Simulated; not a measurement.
# PBr8B2, a composed functional: a self-consistent calculation at fixed positions

Program: an electronic-structure code (development build), plane waves with its own PAW datasets. The cell is a known structure type with other elements put in, then strained and with its atoms displaced. It was generated, and needn't be a real material.

## Input

Lengths are in Å, energies in eV and positions fractional. Keys for the starting density, mixing and convergence are left out.

```yaml
crystal:
  lattice:
    - [0.007976, 6.448498, 0.013095]
    - [8.054493, -3.214296, -0.007842]
    - [2.284466, -0.008726, -5.686913]
  atoms:
    - { symbol: P, position: [0.995041, 0.996352, 0.006573] }
    - { symbol: Br, position: [0.579505, 0.185079, 0.069051] }
    - { symbol: Br, position: [0.3993, 0.787621, 0.951654] }
    - { symbol: Br, position: [0.762515, 0.514314, 0.178171] }
    - { symbol: Br, position: [0.234812, 0.456913, 0.870339] }
    - { symbol: Br, position: [0.356208, 0.219433, 0.484357] }
    - { symbol: Br, position: [0.152248, 0.770711, 0.522736] }
    - { symbol: Br, position: [0.632693, 0.772109, 0.547698] }
    - { symbol: Br, position: [0.822399, 0.239915, 0.461829] }
    - { symbol: B, position: [0.645236, 0.304751, 0.300646] }
    - { symbol: B, position: [0.358752, 0.694874, 0.706995] }
kpoints:
  mp_grid: { grid: [3, 3, 3], shift: [0.0, 0.0, 0.0] }
magnetization:
  spin_polarized: false
scf:
  occupations: { method: fermi_dirac, width: 0.0553 }
  lower_state_search: "off"
hamiltonian:
  pseudopotentials: { kind: paw }
  xc: { exchange: r2scan, correlation: pbe }
basis:
  ecutwfc: 500
```

## Result

- Free energy: -23404.9054 eV per cell, -2127.7187 eV per atom (its zero depends on the PAW datasets)
- Energy extrapolated to zero smearing: -23404.8526 eV per cell
- Valence electrons: 67
- k-points at the start of the run: 14
- Spin: not polarised

Electrons near each atom are the smooth valence density's integral over a sphere (radii in Å: P 1.39, Br 1.40, B 1.15). The spheres may overlap, only waves up to 11 Å⁻¹ are summed, and the values aren't ionic charges.

| Atom | Electrons |
|---|---|
| P 1 | 3.52 |
| Br 2 | 6.18 |
| Br 3 | 6.24 |
| Br 4 | 6.69 |
| Br 5 | 6.37 |
| Br 6 | 6.27 |
| Br 7 | 6.29 |
| Br 8 | 6.40 |
| Br 9 | 6.62 |
| B 10 | 4.51 |
| B 11 | 3.86 |

Long-wave Fourier components of the smooth valence density, as its integral over the cell times exp(-iG·r), in electrons:

| h k l | d, Å | Re | Im |
|---|---|---|---|
| 0 1 0 | 7.477 | -2.60 | -0.67 |
| 1 0 0 | 5.930 | -9.30 | -0.32 |
| 1 -1 0 | 5.913 | -8.21 | -0.85 |
| 0 0 1 | 5.686 | -3.00 | -1.12 |
| 0 1 1 | 5.655 | -12.1 | 0.46 |
| 1 -1 -1 | 4.449 | 11.9 | 0.47 |
| 1 0 1 | 4.436 | 10.2 | -1.96 |
| 1 1 0 | 3.951 | 6.03 | 0.12 |
| 1 -2 0 | 3.937 | 8.30 | -0.96 |
| 0 1 -1 | 3.882 | 6.58 | -0.39 |
| 0 2 1 | 3.852 | 13.8 | -1.29 |
| 1 0 -1 | 3.837 | -12.5 | -1.19 |
| 1 -1 1 | 3.820 | -12.5 | 3.94 |
| 1 1 1 | 3.810 | -0.72 | -0.24 |

This state isn't known to be the ground state.
